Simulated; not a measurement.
# Mo6Si2, LDA: a self-consistent calculation at fixed positions

Program: an electronic-structure code (development build), plane waves with its own PAW datasets. The cell matches entry 4031680 of the Crystallography Open Database, at 1.020 times its volume per atom.

## Input

Lengths are in Å, energies in eV and positions fractional. Keys for the starting density, mixing and convergence are left out.

```yaml
crystal:
  lattice:
    - [4.94491212, 0.0, 0.0]
    - [0.0, 4.94491212, 0.0]
    - [0.0, 0.0, 4.94491212]
  atoms:
    - { symbol: Mo, position: [0.25, 0.0, 0.5], spin: 2, spin_axis: [0.53567, 0.14423, 0.83202] }
    - { symbol: Mo, position: [0.5, 0.75, 0.0], spin: 2, spin_axis: [0.70416, 0.5602, 0.43626] }
    - { symbol: Mo, position: [0.75, 0.0, 0.5], spin: 2, spin_axis: [-0.97504, -0.10763, -0.19419] }
    - { symbol: Mo, position: [0.5, 0.25, 0.0], spin: 2, spin_axis: [0.06738, 0.68002, -0.73009] }
    - { symbol: Mo, position: [0.0, 0.5, 0.75], spin: 2, spin_axis: [-0.03782, 0.95561, -0.29219] }
    - { symbol: Mo, position: [0.0, 0.5, 0.25], spin: 2, spin_axis: [0.11299, -0.8722, -0.47592] }
    - { symbol: Si, position: [0.0, 0.0, 0.0] }
    - { symbol: Si, position: [0.5, 0.5, 0.5] }
kpoints:
  mp_grid: { grid: [4, 4, 4], shift: [0.5, 0.5, 0.5] }
magnetization:
  noncollinear: true
  spin_orbit: false
scf:
  occupations: { method: fermi_dirac, width: 0.0226 }
hamiltonian:
  pseudopotentials: { kind: paw }
  xc: lda
basis:
  ecutwfc: 420
```

## Result

- Free energy: -30277.0909 eV per cell, -3784.6364 eV per atom (its zero depends on the PAW datasets)
- Energy extrapolated to zero smearing: -30277.0903 eV per cell
- Valence electrons: 92
- k-points at the start of the run: 64
- Spin: spinor wavefunctions, with every site's spin moment under 0.01 μB

Electrons near each atom are the smooth valence density's integral over a sphere (radii in Å: Mo 1.40, Si 1.40). The spheres may overlap, only waves up to 11 Å⁻¹ are summed, and the values aren't ionic charges.

| Atom | Electrons |
|---|---|
| Mo 1 | 12.92 |
| Mo 2 | 12.92 |
| Mo 3 | 12.92 |
| Mo 4 | 12.92 |
| Mo 5 | 12.92 |
| Mo 6 | 12.92 |
| Si 7 | 3.66 |
| Si 8 | 3.66 |

Long-wave Fourier components of the smooth valence density, as its integral over the cell times exp(-iG·r), in electrons:

| h k l | d, Å | Re | Im |
|---|---|---|---|
| 0 1 1 | 3.497 | -14.7 | 0.00 |
| 0 1 -1 | 3.497 | -14.7 | 0.00 |
| 1 0 1 | 3.497 | -14.7 | 0.00 |
| 1 0 -1 | 3.497 | -14.7 | 0.00 |
| 1 1 0 | 3.497 | -14.7 | 0.00 |
| 1 -1 0 | 3.497 | -14.7 | 0.00 |
| 0 0 2 | 2.473 | 13.3 | 0.00 |
| 0 2 0 | 2.473 | 13.3 | 0.00 |
| 2 0 0 | 2.473 | 13.3 | 0.00 |
| 0 1 2 | 2.211 | 20.5 | 0.00 |
| 0 1 -2 | 2.211 | 20.5 | 0.00 |
| 0 2 1 | 2.211 | -20.5 | 0.00 |
| 0 2 -1 | 2.211 | -20.5 | 0.00 |
| 1 0 2 | 2.211 | -20.5 | 0.00 |

This state isn't known to be the ground state.
